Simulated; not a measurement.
# Te8O16, PBE: a self-consistent calculation at fixed positions

Program: an electronic-structure code (development build), plane waves with its own PAW datasets. The cell is strained, with displaced atoms. It was generated, and needn't be a real material.

## Input

Lengths are in Å, energies in eV and positions fractional. Keys for the starting density, mixing and convergence are left out.

```yaml
crystal:
  lattice:
    - [4.764703, -0.012986, -7.544577]
    - [-0.026119, 4.814097, -0.008296]
    - [4.787051, -0.039252, 7.558693]
  atoms:
    - { symbol: Te, position: [0.014191, 0.037336, 0.010614] }
    - { symbol: Te, position: [0.50064, 0.020582, 0.497464] }
    - { symbol: Te, position: [0.094286, 0.515099, 0.378797] }
    - { symbol: Te, position: [0.596962, 0.532349, 0.861002] }
    - { symbol: Te, position: [0.225982, 0.969926, 0.732606] }
    - { symbol: Te, position: [0.738266, 0.956699, 0.234577] }
    - { symbol: Te, position: [0.397909, 0.452344, 0.146162] }
    - { symbol: Te, position: [0.892349, 0.454203, 0.665268] }
    - { symbol: O, position: [0.486161, 0.286368, 0.665936] }
    - { symbol: O, position: [0.979625, 0.284447, 0.181691] }
    - { symbol: O, position: [0.40468, 0.634665, 0.840126] }
    - { symbol: O, position: [0.928469, 0.648878, 0.352872] }
    - { symbol: O, position: [0.121289, 0.758839, 0.801751] }
    - { symbol: O, position: [0.582901, 0.745329, 0.26045] }
    - { symbol: O, position: [0.414615, 0.348382, 0.340924] }
    - { symbol: O, position: [0.919303, 0.364298, 0.859267] }
    - { symbol: O, position: [0.029947, 0.237425, 0.614508] }
    - { symbol: O, position: [0.546289, 0.246223, 0.096577] }
    - { symbol: O, position: [0.244673, 0.851533, 0.545386] }
    - { symbol: O, position: [0.736923, 0.856764, 0.048917] }
    - { symbol: O, position: [0.147691, 0.744967, 0.209539] }
    - { symbol: O, position: [0.629725, 0.780655, 0.693824] }
    - { symbol: O, position: [0.22962, 0.09389, 0.032409] }
    - { symbol: O, position: [0.689351, 0.132961, 0.511245] }
kpoints:
  mp_grid: { grid: [3, 4, 3], shift: [0.0, 0.5, 0.0] }
magnetization:
  spin_polarized: false
scf:
  occupations: { method: fermi_dirac, width: 0.0492 }
  lower_state_search: "off"
hamiltonian:
  pseudopotentials: { kind: paw }
  xc: pbe
basis:
  ecutwfc: 420
```

## Result

- Free energy: -64892.9785 eV per cell, -2703.8741 eV per atom (its zero depends on the PAW datasets)
- Energy extrapolated to zero smearing: -64892.9785 eV per cell
- Valence electrons: 224
- k-points at the start of the run: 18
- Spin: not polarised

Electrons near each atom are the smooth valence density's integral over a sphere (radii in Å: Te 1.40, O 0.95). The spheres may overlap, only waves up to 11 Å⁻¹ are summed, and the values aren't ionic charges.

| Atom | Electrons |
|---|---|
| Te 1 | 14.36 |
| Te 2 | 14.89 |
| Te 3 | 15.62 |
| Te 4 | 14.82 |
| Te 5 | 15.24 |
| Te 6 | 15.05 |
| Te 7 | 14.86 |
| Te 8 | 14.95 |
| O 9 | 5.75 |
| O 10 | 5.74 |
| O 11 | 5.89 |
| O 12 | 6.20 |
| O 13 | 5.92 |
| O 14 | 5.84 |
| O 15 | 5.89 |
| O 16 | 5.94 |
| O 17 | 5.84 |
| O 18 | 5.78 |
| O 19 | 5.77 |
| O 20 | 5.89 |
| O 21 | 5.61 |
| O 22 | 5.71 |
| O 23 | 5.74 |
| O 24 | 5.87 |

Long-wave Fourier components of the smooth valence density, as its integral over the cell times exp(-iG·r), in electrons:

| h k l | d, Å | Re | Im |
|---|---|---|---|
| 0 0 1 | 8.083 | 0.88 | -0.43 |
| 1 0 0 | 8.062 | -1.68 | -2.63 |
| 1 0 -1 | 7.552 | -2.44 | -0.51 |
| 0 1 0 | 4.814 | 0.67 | -0.57 |
| 1 0 1 | 4.776 | 6.48 | 3.08 |
| 1 0 -2 | 4.459 | -2.58 | -5.04 |
| 2 0 -1 | 4.448 | -4.14 | 2.54 |
| 0 1 -1 | 4.156 | -0.29 | 2.23 |
| 1 -1 0 | 4.146 | -1.99 | 0.09 |
| 1 1 0 | 4.120 | 0.50 | -2.71 |
| 0 1 1 | 4.116 | -0.66 | -1.31 |
| 1 1 -1 | 4.066 | -17.4 | -23.9 |
| 1 -1 -1 | 4.053 | 22.0 | 14.3 |
| 0 0 2 | 4.042 | -18.8 | -13.6 |

This state isn't known to be the ground state.
